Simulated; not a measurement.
# O6V2Cu2, r2SCAN +U: a self-consistent calculation at fixed positions

Program: an electronic-structure code (development build), plane waves with its own PAW datasets. The cell matches entry 1526340 of the Crystallography Open Database, at 0.979 times its volume per atom.

## Input

Lengths are in Å, energies in eV and positions fractional. Keys for the starting density, mixing and convergence are left out.

```yaml
crystal:
  lattice:
    - [4.92936858, 0.0, 0.0]
    - [4.7145837, 9.63644593, 0.0]
    - [-2.38918391, 1.13855248, 4.10060198]
  atoms:
    - { symbol: O, position: [0.3546, 0.1124, 0.9717] }
    - { symbol: O, position: [0.3546, 0.6124, 0.9717] }
    - { symbol: V, position: [0.2087, 0.4684, 0.852] }
    - { symbol: V, position: [0.2087, 0.9684, 0.852] }
    - { symbol: O, position: [0.0112, 0.3818, 0.5628] }
    - { symbol: O, position: [0.0112, 0.8818, 0.5628] }
    - { symbol: O, position: [0.2734, 0.38395, 0.2073] }
    - { symbol: O, position: [0.2734, 0.88395, 0.2073] }
    - { symbol: Cu, position: [0.2214, 0.2145, 0.3612] }
    - { symbol: Cu, position: [0.2214, 0.7145, 0.3612] }
kpoints:
  mp_grid: { grid: [5, 2, 5], shift: [0.5, 0.0, 0.0] }
magnetization:
  spin_polarized: true
scf:
  occupations: { method: fermi_dirac }
hamiltonian:
  pseudopotentials: { kind: paw }
  xc: r2scan
  hubbard:
    projectors: all-electron-ortho-atomic
    sites:
      - { species: Cu, l: d, u_eff: 2.87 }
      - { species: V, l: d, u_eff: 3.3 }
basis:
  ecutwfc: 500
```

## Result

- Free energy: -22492.2138 eV per cell, -2249.2214 eV per atom (its zero depends on the PAW datasets)
- Energy extrapolated to zero smearing: -22492.1630 eV per cell
- Valence electrons: 100
- k-points at the start of the run: 26
- Spin: collinear
- Total spin moment of the cell: about 0.0 μB

Electrons near each atom are the smooth valence density's integral over a sphere (radii in Å: O 0.95, V 1.40, Cu 1.40). The spheres may overlap, only waves up to 11 Å⁻¹ are summed, and the values aren't ionic charges. The spin moments are the program's own, from other spheres that don't overlap.

| Atom | Electrons | Spin moment, μB |
|---|---|---|
| O 1 | 5.46 | -0.44 |
| O 2 | 5.46 | -0.44 |
| V 3 | 12.81 | 1.04 |
| V 4 | 12.81 | 1.04 |
| O 5 | 5.56 | -0.43 |
| O 6 | 5.56 | -0.43 |
| O 7 | 5.58 | -0.38 |
| O 8 | 5.58 | -0.38 |
| Cu 9 | 17.93 | -0.34 |
| Cu 10 | 17.93 | -0.34 |

Long-wave Fourier components of the smooth valence density, as the integral over the cell of the density times exp(-iG·r), in electrons:

| h k l | d, Å | Re | Im |
|---|---|---|---|
| 0 2 0 | 4.643 | -7.37 | 4.54 |
| 0 0 1 | 4.101 | -5.54 | -13.5 |
| 1 0 -1 | 4.061 | 0.49 | -5.12 |
| 1 2 0 | 4.061 | -4.51 | 23.6 |
| 1 0 0 | 3.720 | 12.7 | -67.3 |
| 1 2 -1 | 3.601 | -12.7 | -42.3 |
| 0 2 1 | 3.586 | 20.7 | 30.6 |
| 0 2 -1 | 2.732 | 33.3 | -32.4 |
| 1 -2 -1 | 2.703 | -39.7 | -26.2 |
| 1 4 0 | 2.655 | 34.8 | -3.02 |
| 1 2 1 | 2.476 | 29.3 | -13.5 |
| 2 2 -1 | 2.463 | -26.1 | -8.54 |
| 1 0 -2 | 2.440 | -36.2 | 7.05 |
| 1 -2 0 | 2.379 | 2.75 | -1.03 |

This state isn't known to be the ground state.
